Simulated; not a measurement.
# ZnHg4C4H4, r2SCAN: a self-consistent calculation at fixed positions

Program: an electronic-structure code (development build), plane waves with its own PAW datasets. The cell is a known structure type with other elements put in, at an estimated volume. It was generated, and needn't be a real material.

## Input

Lengths are in Å, energies in eV and positions fractional. Keys for the starting density, mixing and convergence are left out.

```yaml
crystal:
  lattice:
    - [4.577444, 3.611444, 0.0]
    - [4.577444, -3.611444, 0.0]
    - [2.39601, 0.0, -7.156769]
  atoms:
    - { symbol: Zn, position: [0.9956, 0.0044, 0.0] }
    - { symbol: Hg, position: [0.8061, 0.2007, 0.7488] }
    - { symbol: Hg, position: [0.7993, 0.1939, 0.2512] }
    - { symbol: C, position: [0.392, 0.414, 0.5863] }
    - { symbol: C, position: [0.586, 0.608, 0.4137] }
    - { symbol: H, position: [0.231, 0.538, 0.6679] }
    - { symbol: H, position: [0.462, 0.769, 0.3321] }
    - { symbol: H, position: [0.299541, 0.301958, 0.50174] }
    - { symbol: H, position: [0.698042, 0.700459, 0.49826] }
    - { symbol: C, position: [0.5435, 0.1941, 0.7576] }
    - { symbol: C, position: [0.8059, 0.4565, 0.2424] }
    - { symbol: Hg, position: [0.4096, 0.0128, 0.9029] }
    - { symbol: Hg, position: [0.9872, 0.5904, 0.0971] }
kpoints:
  mp_grid: { grid: [3, 3, 3], shift: [0.5, 0.5, 0.5] }
magnetization:
  spin_polarized: false
scf:
  occupations: { method: fermi_dirac }
  lower_state_search: "off"
hamiltonian:
  pseudopotentials: { kind: paw }
  xc: r2scan
basis:
  ecutwfc: 500
```

## Result

- Free energy: -59672.0209 eV per cell, -4590.1555 eV per atom (its zero depends on the PAW datasets)
- Energy extrapolated to zero smearing: -59671.9615 eV per cell
- Valence electrons: 112
- k-points at the start of the run: 10
- Spin: not polarised

Electrons near each atom are the smooth valence density's integral over a sphere (radii in Å: Zn 1.40, Hg 1.40, C 1.06, H 0.66). The spheres may overlap, only waves up to 11 Å⁻¹ are summed, and the values aren't ionic charges.

| Atom | Electrons |
|---|---|
| Zn 1 | 11.98 |
| Hg 2 | 19.64 |
| Hg 3 | 19.64 |
| C 4 | 3.80 |
| C 5 | 3.80 |
| H 6 | 0.77 |
| H 7 | 0.77 |
| H 8 | 0.68 |
| H 9 | 0.68 |
| C 10 | 6.32 |
| C 11 | 6.32 |
| Hg 12 | 19.63 |
| Hg 13 | 19.63 |

Long-wave Fourier components of the smooth valence density, as its integral over the cell times exp(-iG·r), in electrons:

| h k l | d, Å | Re | Im |
|---|---|---|---|
| 0 0 1 | 7.157 | 32.1 | 0.00 |
| 0 1 0 | 5.552 | 15.5 | -27.5 |
| 1 0 0 | 5.552 | 15.5 | 27.5 |
| 0 1 1 | 4.895 | 28.2 | 25.1 |
| 1 0 1 | 4.895 | 28.2 | -25.1 |
| 1 1 1 | 4.379 | -14.4 | 0.00 |
| 1 1 0 | 4.341 | 14.2 | 0.00 |
| 0 1 -1 | 4.010 | 6.42 | -13.7 |
| 1 0 -1 | 4.010 | 6.42 | 13.7 |
| 1 -1 0 | 3.611 | -32.7 | -1.56 |
| 0 0 2 | 3.578 | -11.7 | 0.00 |
| 0 1 2 | 3.332 | 5.39 | 54.5 |
| 1 0 2 | 3.332 | 5.39 | -54.5 |
| 1 1 2 | 3.328 | -9.25 | 0.00 |

This state isn't known to be the ground state.
